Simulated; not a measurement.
# La6I6Ru2, a composed functional: a self-consistent calculation at fixed positions

Program: an electronic-structure code (development build), plane waves with its own PAW datasets. The cell is strained, with displaced atoms. It was generated, and needn't be a real material.

## Input

Lengths are in Å, energies in eV and positions fractional. Keys for the starting density, mixing and convergence are left out.

```yaml
crystal:
  lattice:
    - [9.29450438, 0.02333448, -0.06239064]
    - [0.01085654, 4.17954414, 0.07501626]
    - [-0.82487783, 0.2134029, 12.43073226]
  atoms:
    - { symbol: La, position: [0.1001058, 0.25983535, 0.89076766] }
    - { symbol: La, position: [0.89262862, 0.74288243, 0.11435018] }
    - { symbol: La, position: [0.12362956, 0.25702055, 0.34188557] }
    - { symbol: La, position: [0.87668738, 0.74485221, 0.66432785] }
    - { symbol: La, position: [0.31807109, 0.75297974, 0.11839612] }
    - { symbol: La, position: [0.68355118, 0.26751276, 0.87843153] }
    - { symbol: I, position: [0.39046067, 0.75766922, 0.86209286] }
    - { symbol: I, position: [0.60264598, 0.2336509, 0.14010471] }
    - { symbol: I, position: [0.37796643, 0.74015212, 0.38100312] }
    - { symbol: I, position: [0.62279673, 0.24145723, 0.61738159] }
    - { symbol: I, position: [0.14635287, 0.25771615, 0.62162761] }
    - { symbol: I, position: [0.85551104, 0.72810437, 0.38389638] }
    - { symbol: Ru, position: [0.09600134, 0.24011485, 0.12354328] }
    - { symbol: Ru, position: [0.88134153, 0.72896094, 0.86989646] }
kpoints:
  mp_grid: { grid: [2, 4, 2], shift: [0.0, 0.5, 0.0] }
magnetization:
  spin_polarized: false
scf:
  occupations: { method: fermi_dirac }
  lower_state_search: "off"
hamiltonian:
  pseudopotentials: { kind: paw }
  xc: { exchange: r2scan, correlation: pbe }
basis:
  ecutwfc: 500
```

## Result

- Free energy: -94547.6720 eV per cell, -6753.4051 eV per atom (its zero depends on the PAW datasets)
- Energy extrapolated to zero smearing: -94547.6057 eV per cell
- Valence electrons: 200
- k-points at the start of the run: 8
- Spin: not polarised

Electrons near each atom are the smooth valence density's integral over a sphere (radii in Å: La 1.40, I 1.40, Ru 1.40). The spheres may overlap, only waves up to 11 Å⁻¹ are summed, and the values aren't ionic charges.

| Atom | Electrons |
|---|---|
| La 1 | 8.29 |
| La 2 | 8.31 |
| La 3 | 8.26 |
| La 4 | 8.35 |
| La 5 | 8.23 |
| La 6 | 8.31 |
| I 7 | 15.17 |
| I 8 | 15.17 |
| I 9 | 15.17 |
| I 10 | 15.17 |
| I 11 | 15.16 |
| I 12 | 15.16 |
| Ru 13 | 15.38 |
| Ru 14 | 15.49 |

Long-wave Fourier components of the smooth valence density, as its integral over the cell times exp(-iG·r), in electrons:

| h k l | d, Å | Re | Im |
|---|---|---|---|
| 0 0 1 | 12.419 | 14.3 | 0.71 |
| 1 0 0 | 9.270 | 16.5 | 1.47 |
| 1 0 -1 | 7.703 | 13.6 | 0.18 |
| 1 0 1 | 7.181 | -9.25 | 0.56 |
| 0 0 2 | 6.210 | -4.59 | 0.18 |
| 1 0 -2 | 5.343 | -2.14 | -0.28 |
| 1 0 2 | 4.993 | 1.73 | -1.31 |
| 2 0 0 | 4.635 | 0.79 | 1.42 |
| 2 0 -1 | 4.450 | 6.79 | 4.05 |
| 2 0 1 | 4.242 | 9.59 | -2.86 |
| 0 1 0 | 4.178 | -3.11 | -0.08 |
| 0 0 3 | 4.140 | -10.8 | -1.88 |
| 0 1 1 | 4.003 | 4.73 | -1.26 |
| 0 1 -1 | 3.918 | -1.02 | 0.84 |

This state isn't known to be the ground state.
